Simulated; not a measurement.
# Ni8Dy6, PBE: a self-consistent calculation at fixed positions

Program: an electronic-structure code (development build), plane waves with its own PAW datasets. The cell is a known structure type with other elements put in, then strained and with its atoms displaced. It was generated, and needn't be a real material.

## Input

Lengths are in Å, energies in eV and positions fractional. Keys for the starting density, mixing and convergence are left out.

```yaml
crystal:
  lattice:
    - [6.039668, 3.507851, 1.831519]
    - [-6.055248, 3.572778, 1.756288]
    - [0.048439, -7.06332, 1.759601]
  atoms:
    - { symbol: Ni, position: [0.011814, 0.009939, 0.991385] }
    - { symbol: Ni, position: [0.526087, 0.166501, 0.013454] }
    - { symbol: Ni, position: [0.998741, 0.490026, 0.174728] }
    - { symbol: Ni, position: [0.195246, 0.05365, 0.551626] }
    - { symbol: Ni, position: [0.4468, 0.773014, 0.915971] }
    - { symbol: Ni, position: [0.930782, 0.462709, 0.789578] }
    - { symbol: Ni, position: [0.766518, 0.919638, 0.469495] }
    - { symbol: Dy, position: [0.322579, 0.4405, 0.045106] }
    - { symbol: Dy, position: [0.981588, 0.23735, 0.362972] }
    - { symbol: Dy, position: [0.391411, 0.981273, 0.232383] }
    - { symbol: Dy, position: [0.699038, 0.587046, 0.963811] }
    - { symbol: Dy, position: [0.968234, 0.728415, 0.571179] }
    - { symbol: Dy, position: [0.604124, 0.996211, 0.710175] }
    - { symbol: Ni, position: [0.499663, 0.458635, 0.488614] }
kpoints:
  mp_grid: { grid: [4, 4, 4], shift: [0.5, 0.0, 0.5] }
magnetization:
  spin_polarized: false
scf:
  occupations: { method: fermi_dirac }
  lower_state_search: "off"
hamiltonian:
  pseudopotentials: { kind: paw }
  xc: pbe
basis:
  ecutwfc: 420
```

## Result

- Free energy: -110329.7306 eV per cell, -7880.6950 eV per atom (its zero depends on the PAW datasets)
- Energy extrapolated to zero smearing: -110327.5141 eV per cell
- Valence electrons: 264
- k-points at the start of the run: 32
- Spin: not polarised

Electrons near each atom are the smooth valence density's integral over a sphere (radii in Å: Ni 1.38, Dy 1.40). The spheres may overlap, only waves up to 11 Å⁻¹ are summed, and the values aren't ionic charges.

| Atom | Electrons |
|---|---|
| Ni 1 | 17.68 |
| Ni 2 | 17.89 |
| Ni 3 | 17.78 |
| Ni 4 | 17.81 |
| Ni 5 | 17.85 |
| Ni 6 | 17.68 |
| Ni 7 | 17.95 |
| Dy 8 | 18.17 |
| Dy 9 | 18.13 |
| Dy 10 | 18.24 |
| Dy 11 | 18.22 |
| Dy 12 | 18.27 |
| Dy 13 | 18.27 |
| Ni 14 | 17.54 |

Long-wave Fourier components of the smooth valence density, as its integral over the cell times exp(-iG·r), in electrons:

| h k l | d, Å | Re | Im |
|---|---|---|---|
| 0 1 -1 | 6.131 | -2.53 | -5.13 |
| 1 0 -1 | 6.074 | -5.23 | -2.04 |
| 1 -1 0 | 6.047 | -0.10 | -2.10 |
| 1 0 0 | 4.788 | 0.89 | 9.47 |
| 0 0 1 | 4.762 | 14.2 | 3.17 |
| 0 1 0 | 4.755 | 10.9 | -0.68 |
| 1 1 -1 | 3.777 | -0.38 | -11.2 |
| 1 -1 1 | 3.770 | -13.3 | 2.09 |
| 1 -1 -1 | 3.712 | -27.9 | 3.86 |
| 1 1 -2 | 3.534 | 9.06 | 7.18 |
| 1 -2 1 | 3.518 | 6.00 | -2.38 |
| 2 -1 -1 | 3.486 | 6.80 | -5.17 |
| 0 1 -2 | 3.208 | 4.15 | 10.5 |
| 2 0 -1 | 3.205 | -1.65 | 14.0 |

This state isn't known to be the ground state.
